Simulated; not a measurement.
# Ce2Pd4Cr4, PBE: a self-consistent calculation at fixed positions

Program: an electronic-structure code (development build), plane waves with its own PAW datasets. The cell is a known structure type with other elements put in, at an estimated volume. It was generated, and needn't be a real material.

## Input

Lengths are in Å, energies in eV and positions fractional. Keys for the starting density, mixing and convergence are left out.

```yaml
crystal:
  lattice:
    - [4.33525091, 0.0, 0.0]
    - [0.0, 4.33525091, 0.0]
    - [0.0, 0.0, 9.73149188]
  atoms:
    - { symbol: Ce, position: [0.25, 0.25, 0.7456], spin: 1.0 }
    - { symbol: Ce, position: [0.75, 0.75, 0.2544], spin: -1.0 }
    - { symbol: Pd, position: [0.25, 0.25, 0.12823], spin: 1.0 }
    - { symbol: Pd, position: [0.75, 0.75, 0.87177], spin: -1.0 }
    - { symbol: Pd, position: [0.75, 0.25, 0.5], spin: 1.0 }
    - { symbol: Pd, position: [0.25, 0.75, 0.5], spin: -1.0 }
    - { symbol: Cr, position: [0.25, 0.25, 0.379], spin: 3.0 }
    - { symbol: Cr, position: [0.75, 0.75, 0.621], spin: -3.0 }
    - { symbol: Cr, position: [0.75, 0.25, 0.0], spin: 3.0 }
    - { symbol: Cr, position: [0.25, 0.75, 0.0], spin: -3.0 }
kpoints:
  mp_grid: { grid: [4, 4, 2], shift: [0.5, 0.5, 0.0] }
magnetization:
  spin_polarized: true
scf:
  occupations: { method: fermi_dirac }
hamiltonian:
  pseudopotentials: { kind: paw }
  xc: pbe
basis:
  ecutwfc: 420
```

## Result

- Free energy: -54552.7353 eV per cell, -5455.2735 eV per atom (its zero depends on the PAW datasets)
- Energy extrapolated to zero smearing: -54552.4209 eV per cell
- Valence electrons: 152
- k-points at the start of the run: 8
- Spin: collinear
- Total spin moment of the cell: about 0.0 μB

Electrons near each atom are the smooth valence density's integral over a sphere (radii in Å: Ce 1.40, Pd 1.40, Cr 1.40). The spheres may overlap, only waves up to 11 Å⁻¹ are summed, and the values aren't ionic charges. The spin moments are the program's own, from other spheres that don't overlap.

| Atom | Electrons | Spin moment, μB |
|---|---|---|
| Ce 1 | 9.30 | 0.62 |
| Ce 2 | 9.30 | -0.62 |
| Pd 3 | 17.59 | -0.02 |
| Pd 4 | 17.59 | 0.02 |
| Pd 5 | 17.55 | -0.01 |
| Pd 6 | 17.55 | 0.01 |
| Cr 7 | 13.56 | 2.67 |
| Cr 8 | 13.56 | -2.67 |
| Cr 9 | 13.38 | 2.93 |
| Cr 10 | 13.38 | -2.93 |

Long-wave Fourier components of the smooth valence density, as its integral over the cell times exp(-iG·r), in electrons:

| h k l | d, Å | Re | Im |
|---|---|---|---|
| 0 0 1 | 9.732 | -3.80 | 0.00 |
| 0 0 2 | 4.866 | 37.7 | 0.00 |
| 0 1 1 | 3.960 | -21.8 | 0.00 |
| 0 1 -1 | 3.960 | 21.8 | 0.00 |
| 1 0 1 | 3.960 | -21.8 | 0.00 |
| 1 0 -1 | 3.960 | 21.8 | 0.00 |
| 0 0 3 | 3.244 | -9.69 | 0.00 |
| 0 1 2 | 3.237 | -5.54 | 0.00 |
| 0 1 -2 | 3.237 | 5.54 | 0.00 |
| 1 0 2 | 3.237 | -5.50 | 0.00 |
| 1 0 -2 | 3.237 | 5.50 | 0.00 |
| 1 1 0 | 3.066 | -9.38 | 0.00 |
| 1 -1 0 | 3.066 | 9.38 | 0.00 |
| 1 1 1 | 2.924 | -6.58 | 0.00 |

This state isn't known to be the ground state. An open f shell has many self-consistent states, and a run often ends in a higher one.
